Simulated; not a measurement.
# ThN, r2SCAN: a self-consistent calculation at fixed positions

Program: an electronic-structure code (development build), plane waves with its own PAW datasets. The cell is a known structure type with other elements put in, at an estimated volume. It was generated, and needn't be a real material.

## Input

Lengths are in Å, energies in eV and positions fractional. Keys for the starting density, mixing and convergence are left out.

```yaml
crystal:
  lattice:
    - [0.0, 2.54967, 2.54967]
    - [2.54967, 0.0, 2.54967]
    - [2.54967, 2.54967, 0.0]
  atoms:
    - { symbol: Th, position: [0.0, 0.0, 0.0] }
    - { symbol: "N", position: [0.5, 0.5, 0.5] }
kpoints:
  mp_grid: { grid: [6, 6, 6], shift: [0.0, 0.0, 0.0] }
magnetization:
  spin_polarized: false
scf:
  occupations: { method: fermi_dirac }
  lower_state_search: "off"
hamiltonian:
  pseudopotentials: { kind: paw }
  xc: r2scan
basis:
  ecutwfc: 500
```

## Result

- Free energy: -13632.8505 eV per cell, -6816.4252 eV per atom (its zero depends on the PAW datasets)
- Energy extrapolated to zero smearing: -13632.8435 eV per cell
- Valence electrons: 17
- k-points at the start of the run: 16
- Spin: not polarised

Electrons near each atom are the smooth valence density's integral over a sphere (radii in Å: Th 1.40, N 1.02). The spheres may overlap, only waves up to 11 Å⁻¹ are summed, and the values aren't ionic charges.

| Atom | Electrons |
|---|---|
| Th 1 | 8.70 |
| N 2 | 4.93 |

Long-wave Fourier components of the smooth valence density, as its integral over the cell times exp(-iG·r), in electrons:

| h k l | d, Å | Re | Im |
|---|---|---|---|
| 0 0 1 | 2.944 | 0.25 | 0.00 |
| 0 1 0 | 2.944 | 0.25 | 0.00 |
| 1 0 0 | 2.944 | 0.25 | 0.00 |
| 1 1 1 | 2.944 | 0.25 | 0.00 |
| 0 1 1 | 2.550 | 5.62 | 0.00 |
| 1 0 1 | 2.550 | 5.62 | 0.00 |
| 1 1 0 | 2.550 | 5.62 | 0.00 |
| 1 -1 0 | 1.803 | 2.14 | 0.00 |
| 1 2 1 | 1.803 | 2.14 | 0.00 |
| 2 1 1 | 1.803 | 2.14 | 0.00 |
| 0 1 -1 | 1.803 | 2.14 | 0.00 |
| 1 0 -1 | 1.803 | 2.14 | 0.00 |
| 1 1 2 | 1.803 | 2.14 | 0.00 |
| 0 1 2 | 1.538 | -1.18 | 0.00 |

This state isn't known to be the ground state.
